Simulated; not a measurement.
# Ge6Yb10, PBE: a self-consistent calculation at fixed positions

Program: an electronic-structure code (development build), plane waves with its own PAW datasets. The cell matches entry 1533952 of the Crystallography Open Database, at 1.027 times its volume per atom.

## Input

Lengths are in Å, energies in eV and positions fractional. Keys for the starting density, mixing and convergence are left out.

```yaml
crystal:
  lattice:
    - [4.244079, 7.350959, 0.0]
    - [-4.244079, 7.350959, 0.0]
    - [0.0, 0.0, 6.531836]
  atoms:
    - { symbol: Ge, position: [0.6073, 0.3927, 0.25] }
    - { symbol: Ge, position: [0.6073, 0.0, 0.75] }
    - { symbol: Ge, position: [0.0, 0.6073, 0.25] }
    - { symbol: Ge, position: [0.3927, 0.6073, 0.75] }
    - { symbol: Ge, position: [0.3927, 0.0, 0.25] }
    - { symbol: Ge, position: [0.0, 0.3927, 0.75] }
    - { symbol: Yb, position: [0.3333, 0.3334, 0.0] }
    - { symbol: Yb, position: [0.6666, 0.6667, 0.5] }
    - { symbol: Yb, position: [0.6667, 0.6666, 0.0] }
    - { symbol: Yb, position: [0.3334, 0.3333, 0.5] }
    - { symbol: Yb, position: [0.252, 0.748, 0.25] }
    - { symbol: Yb, position: [0.252, 0.0, 0.75] }
    - { symbol: Yb, position: [0.0, 0.252, 0.25] }
    - { symbol: Yb, position: [0.748, 0.252, 0.75] }
    - { symbol: Yb, position: [0.748, 0.0, 0.25] }
    - { symbol: Yb, position: [0.0, 0.748, 0.75] }
kpoints:
  mp_grid: { grid: [3, 3, 3], shift: [0.0, 0.0, 0.5] }
magnetization:
  spin_polarized: false
scf:
  occupations: { method: fermi_dirac }
  lower_state_search: "off"
hamiltonian:
  pseudopotentials: { kind: paw }
  xc: pbe
basis:
  ecutwfc: 420
```

## Result

- Free energy: -163730.5425 eV per cell, -10233.1589 eV per atom (its zero depends on the PAW datasets)
- Energy extrapolated to zero smearing: -163729.8552 eV per cell
- Valence electrons: 324
- k-points at the start of the run: 10
- Spin: not polarised

Electrons near each atom are the smooth valence density's integral over a sphere (radii in Å: Ge 1.40, Yb 1.40). The spheres may overlap, only waves up to 11 Å⁻¹ are summed, and the values aren't ionic charges.

| Atom | Electrons |
|---|---|
| Ge 1 | 13.00 |
| Ge 2 | 13.01 |
| Ge 3 | 13.01 |
| Ge 4 | 13.00 |
| Ge 5 | 13.01 |
| Ge 6 | 13.01 |
| Yb 7 | 22.10 |
| Yb 8 | 22.10 |
| Yb 9 | 22.10 |
| Yb 10 | 22.10 |
| Yb 11 | 22.01 |
| Yb 12 | 22.01 |
| Yb 13 | 22.01 |
| Yb 14 | 22.01 |
| Yb 15 | 22.01 |
| Yb 16 | 22.01 |

Long-wave Fourier components of the smooth valence density, as its integral over the cell times exp(-iG·r), in electrons:

| h k l | d, Å | Re | Im |
|---|---|---|---|
| 0 1 0 | 7.351 | -15.9 | 0.00 |
| 1 0 0 | 7.351 | -15.9 | 0.00 |
| 1 1 0 | 7.351 | -15.9 | 0.00 |
| 0 1 1 | 4.883 | -0.02 | 0.00 |
| 0 1 -1 | 4.883 | -0.02 | 0.00 |
| 1 0 1 | 4.883 | 0.02 | 0.00 |
| 1 0 -1 | 4.883 | 0.02 | 0.00 |
| 1 -1 0 | 4.244 | 6.84 | 0.00 |
| 1 2 0 | 4.244 | 6.84 | 0.00 |
| 2 1 0 | 4.244 | 6.84 | 0.00 |
| 0 2 0 | 3.675 | -41.9 | 0.00 |
| 2 0 0 | 3.675 | -41.9 | 0.00 |
| 2 2 0 | 3.675 | -42.0 | 0.00 |
| 1 -1 1 | 3.559 | 25.2 | 0.00 |

This state isn't known to be the ground state.
